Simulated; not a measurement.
# Sc4Rh6Si4, r2SCAN: a self-consistent calculation at fixed positions

Program: an electronic-structure code (development build), plane waves with its own PAW datasets. The cell is a known structure type with other elements put in, then strained and with its atoms displaced. It was generated, and needn't be a real material.

## Input

Lengths are in Å, energies in eV and positions fractional. Keys for the starting density, mixing and convergence are left out.

```yaml
crystal:
  lattice:
    - [6.288158, -0.00498, -0.002465]
    - [-0.006809, 8.573962, 0.061941]
    - [-0.001565, 0.028774, 3.956093]
  atoms:
    - { symbol: Sc, position: [0.412815, 0.179595, 0.03938] }
    - { symbol: Sc, position: [0.608186, 0.821241, 0.025688] }
    - { symbol: Sc, position: [0.8878, 0.327486, 0.012186] }
    - { symbol: Sc, position: [0.098019, 0.679593, 0.03462] }
    - { symbol: Rh, position: [0.203432, 0.414304, 0.508436] }
    - { symbol: Rh, position: [0.801233, 0.588259, 0.485089] }
    - { symbol: Rh, position: [0.683071, 0.077868, 0.48997] }
    - { symbol: Rh, position: [0.287662, 0.900116, 0.48901] }
    - { symbol: Rh, position: [0.983403, 0.004733, 0.98749] }
    - { symbol: Rh, position: [0.506016, 0.489196, 0.965249] }
    - { symbol: Si, position: [0.096702, 0.156671, 0.531503] }
    - { symbol: Si, position: [0.938718, 0.863799, 0.498496] }
    - { symbol: Si, position: [0.563497, 0.34466, 0.530656] }
    - { symbol: Si, position: [0.408018, 0.641719, 0.46932] }
kpoints:
  mp_grid: { grid: [3, 2, 5], shift: [0.0, 0.0, 0.5] }
magnetization:
  spin_polarized: false
scf:
  occupations: { method: fermi_dirac }
  lower_state_search: "off"
hamiltonian:
  pseudopotentials: { kind: paw }
  xc: r2scan
basis:
  ecutwfc: 500
```

## Result

- Free energy: -49623.1343 eV per cell, -3544.5096 eV per atom (its zero depends on the PAW datasets)
- Energy extrapolated to zero smearing: -49622.9574 eV per cell
- Valence electrons: 162
- k-points at the start of the run: 16
- Spin: not polarised

Electrons near each atom are the smooth valence density's integral over a sphere (radii in Å: Sc 1.40, Rh 1.40, Si 1.40). The spheres may overlap, only waves up to 11 Å⁻¹ are summed, and the values aren't ionic charges.

| Atom | Electrons |
|---|---|
| Sc 1 | 9.74 |
| Sc 2 | 9.59 |
| Sc 3 | 9.59 |
| Sc 4 | 9.68 |
| Rh 5 | 16.66 |
| Rh 6 | 16.42 |
| Rh 7 | 16.50 |
| Rh 8 | 16.62 |
| Rh 9 | 16.73 |
| Rh 10 | 16.78 |
| Si 11 | 3.91 |
| Si 12 | 4.29 |
| Si 13 | 4.28 |
| Si 14 | 4.07 |

Long-wave Fourier components of the smooth valence density, as its integral over the cell times exp(-iG·r), in electrons:

| h k l | d, Å | Re | Im |
|---|---|---|---|
| 0 1 0 | 8.573 | -0.52 | 0.28 |
| 1 0 0 | 6.288 | -1.19 | 1.72 |
| 1 -1 0 | 5.074 | 5.64 | -1.63 |
| 1 1 0 | 5.067 | 7.02 | 4.70 |
| 0 2 0 | 4.287 | 28.5 | 3.00 |
| 0 0 1 | 3.956 | -3.42 | -3.49 |
| 0 1 1 | 3.612 | 2.63 | -5.31 |
| 0 1 -1 | 3.572 | -2.38 | 0.28 |
| 1 -2 0 | 3.545 | -24.3 | 4.39 |
| 1 2 0 | 3.539 | 25.2 | 2.98 |
| 1 0 -1 | 3.349 | -0.17 | 4.73 |
| 1 0 1 | 3.347 | 0.89 | 3.91 |
| 2 0 0 | 3.144 | -3.38 | -1.62 |
| 1 -1 -1 | 3.134 | 24.0 | -5.82 |

This state isn't known to be the ground state.
